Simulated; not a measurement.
# Cs, a composed functional: a self-consistent calculation at fixed positions

Program: an electronic-structure code (development build), plane waves with its own PAW datasets. The system is an isolated atom, molecule or cluster in a periodic box.

## Input

Lengths are in Å, energies in eV and positions fractional. Keys for the starting density, mixing and convergence are left out.

```yaml
crystal:
  lattice:
    - [7.602291, 0.0, 0.0]
    - [0.0, 7.602291, 0.0]
    - [0.0, 0.0, 7.602291]
  atoms:
    - { symbol: Cs, position: [0.5, 0.5, 0.5], spin: 1.0 }
kpoints:
  mp_grid: { grid: [1, 1, 1], shift: [0.0, 0.0, 0.0] }
magnetization:
  spin_polarized: true
scf:
  occupations: { method: fermi_dirac, width: 0.0765 }
hamiltonian:
  pseudopotentials: { kind: paw }
  xc: { exchange: { rpbe: 0.85, pbe: 0.15 }, correlation: vwn5 }
basis:
  ecutwfc: 420
```

## Result

- Free energy: -5743.1017 eV per cell, -5743.1017 eV per atom (its zero depends on the PAW datasets)
- Energy extrapolated to zero smearing: -5743.0486 eV per cell
- Valence electrons: 9
- k-points at the start of the run: 1
- Spin: collinear, with every site's spin moment under 0.01 μB

Electrons near each atom are the smooth valence density's integral over a sphere (radii in Å: Cs 1.40). The spheres may overlap, only waves up to 11 Å⁻¹ are summed, and the values aren't ionic charges.

| Atom | Electrons |
|---|---|
| Cs 1 | 6.65 |

Long-wave Fourier components of the smooth valence density, as its integral over the cell times exp(-iG·r), in electrons:

| h k l | d, Å | Re | Im |
|---|---|---|---|
| 0 0 1 | 7.602 | -7.16 | 0.00 |
| 0 1 0 | 7.602 | -7.16 | 0.00 |
| 1 0 0 | 7.602 | -7.16 | 0.00 |
| 0 1 1 | 5.376 | 5.99 | 0.00 |
| 0 1 -1 | 5.376 | 5.99 | 0.00 |
| 1 0 1 | 5.376 | 5.99 | 0.00 |
| 1 0 -1 | 5.376 | 5.99 | 0.00 |
| 1 1 0 | 5.376 | 5.99 | 0.00 |
| 1 -1 0 | 5.376 | 5.99 | 0.00 |
| 1 1 1 | 4.389 | -5.10 | 0.00 |
| 1 1 -1 | 4.389 | -5.10 | 0.00 |
| 1 -1 1 | 4.389 | -5.10 | 0.00 |
| 1 -1 -1 | 4.389 | -5.10 | 0.00 |
| 0 0 2 | 3.801 | 4.40 | 0.00 |

This state isn't known to be the ground state.
